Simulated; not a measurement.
# Se2Cu3Cl2O6, r2SCAN: a self-consistent calculation at fixed positions

Program: an electronic-structure code (development build), plane waves with its own PAW datasets. The cell is strained, with displaced atoms. It was generated, and needn't be a real material.

## Input

Lengths are in Å, energies in eV and positions fractional. Keys for the starting density, mixing and convergence are left out.

```yaml
crystal:
  lattice:
    - [4.4624, 3.184903, 0.079799]
    - [4.368467, -3.049916, -0.029825]
    - [2.552734, -0.085815, -7.038064]
  atoms:
    - { symbol: Se, position: [0.855685, 0.845848, 0.740806] }
    - { symbol: Se, position: [0.172259, 0.131263, 0.278308] }
    - { symbol: Cu, position: [0.006722, 0.026223, 0.000683] }
    - { symbol: Cu, position: [0.443335, 0.434992, 0.828934] }
    - { symbol: Cu, position: [0.602438, 0.568141, 0.152991] }
    - { symbol: Cl, position: [0.279943, 0.309819, 0.606547] }
    - { symbol: Cl, position: [0.709649, 0.713506, 0.372803] }
    - { symbol: O, position: [0.732145, 0.107826, 0.85404] }
    - { symbol: O, position: [0.895079, 0.259574, 0.152383] }
    - { symbol: O, position: [0.284007, 0.887777, 0.148769] }
    - { symbol: O, position: [0.136307, 0.717534, 0.859286] }
    - { symbol: O, position: [0.332095, 0.359965, 0.124292] }
    - { symbol: O, position: [0.610876, 0.649386, 0.873621] }
kpoints:
  mp_grid: { grid: [4, 4, 3], shift: [0.0, 0.0, 0.5] }
magnetization:
  spin_polarized: false
scf:
  occupations: { method: fermi_dirac }
  lower_state_search: "off"
hamiltonian:
  pseudopotentials: { kind: paw }
  xc: r2scan
total_charge: 1
basis:
  ecutwfc: 500
```

## Result

- Free energy: -36427.3383 eV per cell, -2802.1029 eV per atom (its zero depends on the PAW datasets)
- Energy extrapolated to zero smearing: -36427.2437 eV per cell
- Valence electrons: 138
- k-points at the start of the run: 26
- Spin: not polarised

Electrons near each atom are the smooth valence density's integral over a sphere (radii in Å: Se 1.40, Cu 1.40, Cl 1.28, O 0.95). The spheres may overlap, only waves up to 11 Å⁻¹ are summed, and the values aren't ionic charges.

| Atom | Electrons |
|---|---|
| Se 1 | 15.90 |
| Se 2 | 16.25 |
| Cu 3 | 19.16 |
| Cu 4 | 19.14 |
| Cu 5 | 18.80 |
| Cl 6 | 6.11 |
| Cl 7 | 6.12 |
| O 8 | 5.80 |
| O 9 | 5.76 |
| O 10 | 5.78 |
| O 11 | 5.69 |
| O 12 | 5.72 |
| O 13 | 5.69 |

Long-wave Fourier components of the smooth valence density, as its integral over the cell times exp(-iG·r), in electrons:

| h k l | d, Å | Re | Im |
|---|---|---|---|
| 0 0 1 | 7.049 | 45.7 | 0.28 |
| 1 0 0 | 5.085 | -1.20 | 0.19 |
| 0 1 0 | 4.891 | -0.69 | -0.85 |
| 0 1 1 | 4.525 | -10.4 | -3.34 |
| 1 0 1 | 4.521 | -8.94 | 0.80 |
| 1 1 1 | 4.262 | -16.6 | 0.75 |
| 1 1 0 | 4.157 | 27.8 | -6.50 |
| 1 0 -1 | 3.816 | 9.57 | 4.41 |
| 0 1 -1 | 3.651 | 10.2 | 2.54 |
| 0 0 2 | 3.525 | -25.0 | 1.20 |
| 1 1 2 | 3.289 | -8.45 | -0.47 |
| 0 1 2 | 3.225 | 8.58 | -0.04 |
| 1 0 2 | 3.172 | 13.6 | -2.73 |
| 1 1 -1 | 3.147 | 81.6 | -10.1 |

This state isn't known to be the ground state.
